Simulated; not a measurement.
# K2F6Cu2, PBE: a self-consistent calculation at fixed positions

Program: an electronic-structure code (development build), plane waves with its own PAW datasets. The cell is disordered. It was generated, and needn't be a real material.

## Input

Lengths are in Å, energies in eV and positions fractional. Keys for the starting density, mixing and convergence are left out.

```yaml
crystal:
  lattice:
    - [5.674947, 0.249556, -0.76839]
    - [0.641481, 5.506305, 0.05472]
    - [-0.448605, -0.074334, 4.779595]
  atoms:
    - { symbol: K, position: [0.661559, 0.379218, 0.063797] }
    - { symbol: K, position: [0.380078, 0.926741, 0.309559] }
    - { symbol: F, position: [0.084305, 0.528154, 0.144868] }
    - { symbol: F, position: [0.744765, 0.667091, 0.65706] }
    - { symbol: F, position: [0.832007, 0.372805, 0.611473] }
    - { symbol: F, position: [0.042643, 0.225065, 0.464834] }
    - { symbol: Cu, position: [0.150533, 0.543514, 0.685492] }
    - { symbol: Cu, position: [0.918541, 0.985657, 0.726992] }
    - { symbol: F, position: [0.095725, 0.267541, 0.966734] }
    - { symbol: F, position: [0.275444, 0.098721, 0.782875] }
kpoints:
  mp_grid: { grid: [3, 4, 4], shift: [0.0, 0.5, 0.0] }
magnetization:
  spin_polarized: false
scf:
  occupations: { method: fermi_dirac }
  lower_state_search: "off"
hamiltonian:
  pseudopotentials: { kind: paw }
  xc: pbe
basis:
  ecutwfc: 420
```

## Result

- Free energy: -21162.8074 eV per cell, -2116.2807 eV per atom (its zero depends on the PAW datasets)
- Energy extrapolated to zero smearing: -21162.7338 eV per cell
- Valence electrons: 98
- k-points at the start of the run: 24
- Spin: not polarised

Electrons near each atom are the smooth valence density's integral over a sphere (radii in Å: K 1.40, F 0.96, Cu 1.40). The spheres may overlap, only waves up to 11 Å⁻¹ are summed, and the values aren't ionic charges.

| Atom | Electrons |
|---|---|
| K 1 | 7.92 |
| K 2 | 7.88 |
| F 3 | 6.64 |
| F 4 | 6.68 |
| F 5 | 6.76 |
| F 6 | 6.76 |
| Cu 7 | 18.23 |
| Cu 8 | 18.32 |
| F 9 | 6.73 |
| F 10 | 6.72 |

Long-wave Fourier components of the smooth valence density, as the integral over the cell of the density times exp(-iG·r), in electrons:

| h k l | d, Å | Re | Im |
|---|---|---|---|
| 1 0 0 | 5.514 | 35.4 | -7.40 |
| 0 1 0 | 5.474 | -6.74 | -10.0 |
| 0 0 1 | 4.675 | -8.41 | 33.5 |
| 1 1 0 | 4.231 | -5.56 | -3.47 |
| 1 0 -1 | 4.048 | -4.68 | -26.2 |
| 1 -1 0 | 3.612 | -2.99 | 11.6 |
| 0 1 1 | 3.591 | -3.50 | -3.89 |
| 0 1 -1 | 3.521 | 0.56 | -8.46 |
| 1 1 -1 | 3.419 | 15.5 | -0.72 |
| 1 0 1 | 3.223 | -8.58 | 20.1 |
| 1 -1 -1 | 3.112 | 10.6 | -21.2 |
| 1 1 1 | 2.915 | -13.0 | 5.14 |
| 2 0 0 | 2.757 | -2.86 | -7.08 |
| 0 2 0 | 2.737 | 22.4 | -2.95 |

This state isn't known to be the ground state.
